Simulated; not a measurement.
# O2Nd2S, PBE: a self-consistent calculation at fixed positions

Program: an electronic-structure code (development build), plane waves with its own PAW datasets. The cell is a known structure type with other elements put in, then strained and with its atoms displaced. It was generated, and needn't be a real material.

## Input

Lengths are in Å, energies in eV and positions fractional. Keys for the starting density, mixing and convergence are left out.

```yaml
crystal:
  lattice:
    - [3.864307, 0.005669, 0.064275]
    - [-1.927244, 3.411152, -0.000446]
    - [0.114294, 0.065071, 6.95928]
  atoms:
    - { symbol: O, position: [0.322502, 0.687398, 0.616973] }
    - { symbol: O, position: [0.651066, 0.351241, 0.376821] }
    - { symbol: Nd, position: [0.328804, 0.675442, 0.271945] }
    - { symbol: Nd, position: [0.672141, 0.336157, 0.719175] }
    - { symbol: S, position: [0.971425, 0.001455, 0.997961] }
kpoints:
  mp_grid: { grid: [5, 5, 3], shift: [0.0, 0.5, 0.5] }
magnetization:
  spin_polarized: false
scf:
  occupations: { method: fermi_dirac }
  lower_state_search: "off"
hamiltonian:
  pseudopotentials: { kind: paw }
  xc: pbe
basis:
  ecutwfc: 420
```

## Result

- Free energy: -16705.8973 eV per cell, -3341.1795 eV per atom (its zero depends on the PAW datasets)
- Energy extrapolated to zero smearing: -16705.3403 eV per cell
- Valence electrons: 46
- k-points at the start of the run: 38
- Spin: not polarised

Electrons near each atom are the smooth valence density's integral over a sphere (radii in Å: O 0.95, Nd 1.40, S 1.32). The spheres may overlap, only waves up to 11 Å⁻¹ are summed, and the values aren't ionic charges.

| Atom | Electrons |
|---|---|
| O 1 | 5.66 |
| O 2 | 5.66 |
| Nd 3 | 11.56 |
| Nd 4 | 11.56 |
| S 5 | 5.39 |

Long-wave Fourier components of the smooth valence density, as the integral over the cell of the density times exp(-iG·r), in electrons:

| h k l | d, Å | Re | Im |
|---|---|---|---|
| 0 0 1 | 6.955 | -7.02 | -0.21 |
| 0 0 2 | 3.478 | -10.7 | -0.71 |
| 0 1 0 | 3.413 | -8.89 | 0.83 |
| 1 0 0 | 3.365 | -8.92 | 0.18 |
| 1 -1 0 | 3.358 | -9.71 | -0.66 |
| 0 1 1 | 3.087 | 13.5 | 0.12 |
| 1 0 1 | 3.075 | 0.93 | 1.19 |
| 1 -1 1 | 3.048 | 12.9 | 0.84 |
| 0 1 -1 | 3.042 | 1.01 | -0.62 |
| 1 -1 -1 | 3.001 | 1.50 | 2.04 |
| 1 0 -1 | 2.985 | 13.0 | -0.05 |
| 1 0 2 | 2.466 | 2.05 | -0.10 |
| 0 1 2 | 2.459 | 9.87 | -0.48 |
| 1 -1 2 | 2.440 | 10.2 | 2.12 |

This state isn't known to be the ground state. Spin polarisation was switched off, and a magnetic state may lie much lower.
